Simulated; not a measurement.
# Sr2Ga2H2Si2, a composed functional: a self-consistent calculation at fixed positions

Program: an electronic-structure code (development build), plane waves with its own PAW datasets. The cell is strained, with displaced atoms. It was generated, and needn't be a real material.

## Input

Lengths are in Å, energies in eV and positions fractional. Keys for the starting density, mixing and convergence are left out.

```yaml
crystal:
  lattice:
    - [6.197628, 3.470038, -0.038093]
    - [-2.138054, 3.595053, 0.023616]
    - [-0.036854, 0.011294, 4.919452]
  atoms:
    - { symbol: Sr, position: [0.012834, 0.024986, 0.000222] }
    - { symbol: Sr, position: [0.494549, 0.49531, 0.002224] }
    - { symbol: Ga, position: [0.324673, 0.007048, 0.568839] }
    - { symbol: Ga, position: [0.836046, 0.478819, 0.549134] }
    - { symbol: H, position: [0.32555, 0.001338, 0.896437] }
    - { symbol: H, position: [0.830459, 0.503816, 0.927073] }
    - { symbol: Si, position: [0.167668, 0.495221, 0.438005] }
    - { symbol: Si, position: [0.670501, 0.9852, 0.437646] }
kpoints:
  mp_grid: { grid: [3, 4, 4], shift: [0.5, 0.5, 0.5] }
magnetization:
  spin_polarized: false
scf:
  occupations: { method: cold, width: 0.1088 }
  lower_state_search: "off"
hamiltonian:
  pseudopotentials: { kind: paw }
  xc: { exchange: r2scan, correlation: pbesol }
basis:
  ecutwfc: 500
```

## Result

- Free energy: -16033.9495 eV per cell, -2004.2437 eV per atom (its zero depends on the PAW datasets)
- Energy extrapolated to zero smearing: -16033.9495 eV per cell
- Valence electrons: 56
- k-points at the start of the run: 24
- Spin: not polarised

Electrons near each atom are the smooth valence density's integral over a sphere (radii in Å: Sr 1.40, Ga 1.40, H 0.66, Si 1.40). The spheres may overlap, only waves up to 11 Å⁻¹ are summed, and the values aren't ionic charges.

| Atom | Electrons |
|---|---|
| Sr 1 | 8.07 |
| Sr 2 | 8.07 |
| Ga 3 | 12.38 |
| Ga 4 | 12.25 |
| H 5 | 0.74 |
| H 6 | 0.68 |
| Si 7 | 3.47 |
| Si 8 | 3.38 |

Long-wave Fourier components of the smooth valence density, as its integral over the cell times exp(-iG·r), in electrons:

| h k l | d, Å | Re | Im |
|---|---|---|---|
| 1 0 0 | 7.100 | 0.81 | -1.33 |
| 0 0 1 | 4.919 | -9.76 | 6.84 |
| 0 1 0 | 4.181 | -0.01 | -2.91 |
| 1 0 -1 | 4.063 | -2.12 | -0.38 |
| 1 0 1 | 4.024 | 0.51 | -1.02 |
| 1 -1 0 | 3.645 | -1.49 | -14.7 |
| 1 1 0 | 3.563 | -0.63 | -17.2 |
| 2 0 0 | 3.550 | -2.34 | 14.6 |
| 0 1 1 | 3.204 | 0.79 | 1.89 |
| 0 1 -1 | 3.168 | -0.35 | -0.71 |
| 1 -1 -1 | 2.950 | 11.0 | 15.0 |
| 1 -1 1 | 2.907 | 24.7 | 8.39 |
| 2 0 -1 | 2.893 | 24.5 | -8.34 |
| 1 1 1 | 2.891 | 23.5 | 8.62 |

This state isn't known to be the ground state.
